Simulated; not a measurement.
# Si2CaCu2NaLi5Sn4, PBE: a self-consistent calculation at fixed positions

Program: an electronic-structure code (development build), plane waves with its own PAW datasets. The cell is a stack of two films. It was generated, and needn't be a real material.

## Input

Lengths are in Å, energies in eV and positions fractional. Keys for the starting density, mixing and convergence are left out.

```yaml
crystal:
  lattice:
    - [4.437985, -0.009625, -0.003713]
    - [-2.229411, 4.773413, 0.002303]
    - [-0.012152, 0.001351, 14.531405]
  atoms:
    - { symbol: Si, position: [0.294268, 0.02828, 0.078088] }
    - { symbol: Si, position: [0.10401, 0.655259, 0.126921] }
    - { symbol: Ca, position: [0.805785, 0.026216, 0.257567] }
    - { symbol: Cu, position: [0.936626, 0.29613, 0.033715] }
    - { symbol: Cu, position: [0.518793, 0.442569, 0.163168] }
    - { symbol: Na, position: [0.558338, 0.560226, 0.400008] }
    - { symbol: Li, position: [0.48916, 0.514354, 0.601345] }
    - { symbol: Li, position: [0.902574, 0.224741, 0.629327] }
    - { symbol: Sn, position: [0.538637, 0.520944, 0.968292] }
    - { symbol: Sn, position: [0.539628, 0.529325, 0.77477] }
    - { symbol: Li, position: [0.877401, 0.207584, 0.458106] }
    - { symbol: Sn, position: [0.230672, 0.857775, 0.521844] }
    - { symbol: Li, position: [0.888106, 0.226921, 0.880357] }
    - { symbol: Sn, position: [0.218176, 0.874363, 0.709897] }
    - { symbol: Li, position: [0.201234, 0.877044, 0.354938] }
kpoints:
  mp_grid: { grid: [5, 4, 2], shift: [0.0, 0.0, 0.5] }
magnetization:
  spin_polarized: false
scf:
  occupations: { method: fermi_dirac }
  lower_state_search: "off"
hamiltonian:
  pseudopotentials: { kind: paw }
  xc: pbe
basis:
  ecutwfc: 420
```

## Result

- Free energy: -42942.7856 eV per cell, -2862.8524 eV per atom (its zero depends on the PAW datasets)
- Energy extrapolated to zero smearing: -42942.6875 eV per cell
- Valence electrons: 136
- k-points at the start of the run: 20
- Spin: not polarised

Electrons near each atom are the smooth valence density's integral over a sphere (radii in Å: Si 1.40, Ca 1.40, Cu 1.40, Na 1.40, Li 1.40, Sn 1.40). The spheres may overlap, only waves up to 11 Å⁻¹ are summed, and the values aren't ionic charges.

| Atom | Electrons |
|---|---|
| Si 1 | 3.70 |
| Si 2 | 3.85 |
| Ca 3 | 8.43 |
| Cu 4 | 18.76 |
| Cu 5 | 18.58 |
| Na 6 | 8.38 |
| Li 7 | 2.77 |
| Li 8 | 2.58 |
| Sn 9 | 12.28 |
| Sn 10 | 12.32 |
| Li 11 | 2.67 |
| Sn 12 | 12.37 |
| Li 13 | 2.69 |
| Sn 14 | 12.29 |
| Li 15 | 2.83 |

Long-wave Fourier components of the smooth valence density, as its integral over the cell times exp(-iG·r), in electrons:

| h k l | d, Å | Re | Im |
|---|---|---|---|
| 0 0 1 | 14.531 | 18.2 | -5.38 |
| 0 0 2 | 7.266 | 6.96 | -20.0 |
| 0 0 3 | 4.844 | 1.67 | -19.6 |
| 0 1 0 | 4.769 | -25.7 | -4.04 |
| 0 1 1 | 4.531 | -40.5 | -23.0 |
| 0 1 -1 | 4.531 | -12.9 | -32.2 |
| 1 -1 0 | 4.030 | 16.1 | -4.16 |
| 1 0 0 | 4.017 | -17.5 | 1.00 |
| 0 1 2 | 3.987 | -13.4 | -10.3 |
| 0 1 -2 | 3.986 | 3.06 | -11.7 |
| 1 -1 -1 | 3.885 | 1.48 | 20.7 |
| 1 -1 1 | 3.882 | 16.6 | 4.87 |
| 1 0 -1 | 3.873 | -14.4 | 14.8 |
| 1 0 1 | 3.870 | 13.5 | 19.4 |

This state isn't known to be the ground state.
